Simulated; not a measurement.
# B4Rh2, PBE: a self-consistent calculation at fixed positions

Program: an electronic-structure code (development build), plane waves with its own PAW datasets. The cell is a known structure type with other elements put in, then strained and with its atoms displaced. It was generated, and needn't be a real material.

## Input

Lengths are in Å, energies in eV and positions fractional. Keys for the starting density, mixing and convergence are left out.

```yaml
crystal:
  lattice:
    - [-0.040199, -0.013669, 4.332598]
    - [2.620276, -2.676199, 2.149956]
    - [2.662689, 2.678413, -2.199483]
  atoms:
    - { symbol: B, position: [0.726961, 0.428903, 0.864322] }
    - { symbol: B, position: [0.184499, 0.201343, 0.564169] }
    - { symbol: B, position: [0.31474, 0.562661, 0.138312] }
    - { symbol: B, position: [0.81596, 0.856975, 0.480213] }
    - { symbol: Rh, position: [0.28878, 0.949621, 0.018074] }
    - { symbol: Rh, position: [0.770226, 0.03475, 0.070612] }
kpoints:
  mp_grid: { grid: [5, 5, 5], shift: [0.5, 0.5, 0.0] }
magnetization:
  spin_polarized: false
scf:
  occupations: { method: fermi_dirac, width: 0.0773 }
  lower_state_search: "off"
hamiltonian:
  pseudopotentials: { kind: paw }
  xc: pbe
basis:
  ecutwfc: 420
```

## Result

- Free energy: -13420.6535 eV per cell, -2236.7756 eV per atom (its zero depends on the PAW datasets)
- Energy extrapolated to zero smearing: -13420.6283 eV per cell
- Valence electrons: 46
- k-points at the start of the run: 63
- Spin: not polarised

Electrons near each atom are the smooth valence density's integral over a sphere (radii in Å: B 1.15, Rh 1.40). The spheres may overlap, only waves up to 11 Å⁻¹ are summed, and the values aren't ionic charges.

| Atom | Electrons |
|---|---|
| B 1 | 2.69 |
| B 2 | 2.54 |
| B 3 | 3.08 |
| B 4 | 2.79 |
| Rh 5 | 17.67 |
| Rh 6 | 17.58 |

Long-wave Fourier components of the smooth valence density, as its integral over the cell times exp(-iG·r), in electrons:

| h k l | d, Å | Re | Im |
|---|---|---|---|
| 0 0 1 | 3.757 | 22.6 | -6.39 |
| 0 1 0 | 3.754 | 22.4 | 0.85 |
| 1 0 -1 | 3.381 | -5.44 | -0.97 |
| 1 1 -1 | 3.375 | 1.79 | 0.15 |
| 1 0 0 | 3.354 | -0.92 | 0.36 |
| 1 1 0 | 3.319 | 4.89 | -0.51 |
| 0 1 -1 | 2.670 | 14.8 | 6.19 |
| 0 1 1 | 2.641 | 15.8 | -3.82 |
| 2 1 -1 | 2.166 | -12.7 | 0.28 |
| 1 1 -2 | 2.101 | -2.45 | -0.58 |
| 1 0 -2 | 2.095 | -3.09 | -1.91 |
| 1 -1 0 | 2.090 | -3.73 | 1.33 |
| 1 -1 -1 | 2.089 | -8.56 | -0.49 |
| 1 2 -1 | 2.085 | 4.86 | 0.62 |

This state isn't known to be the ground state.
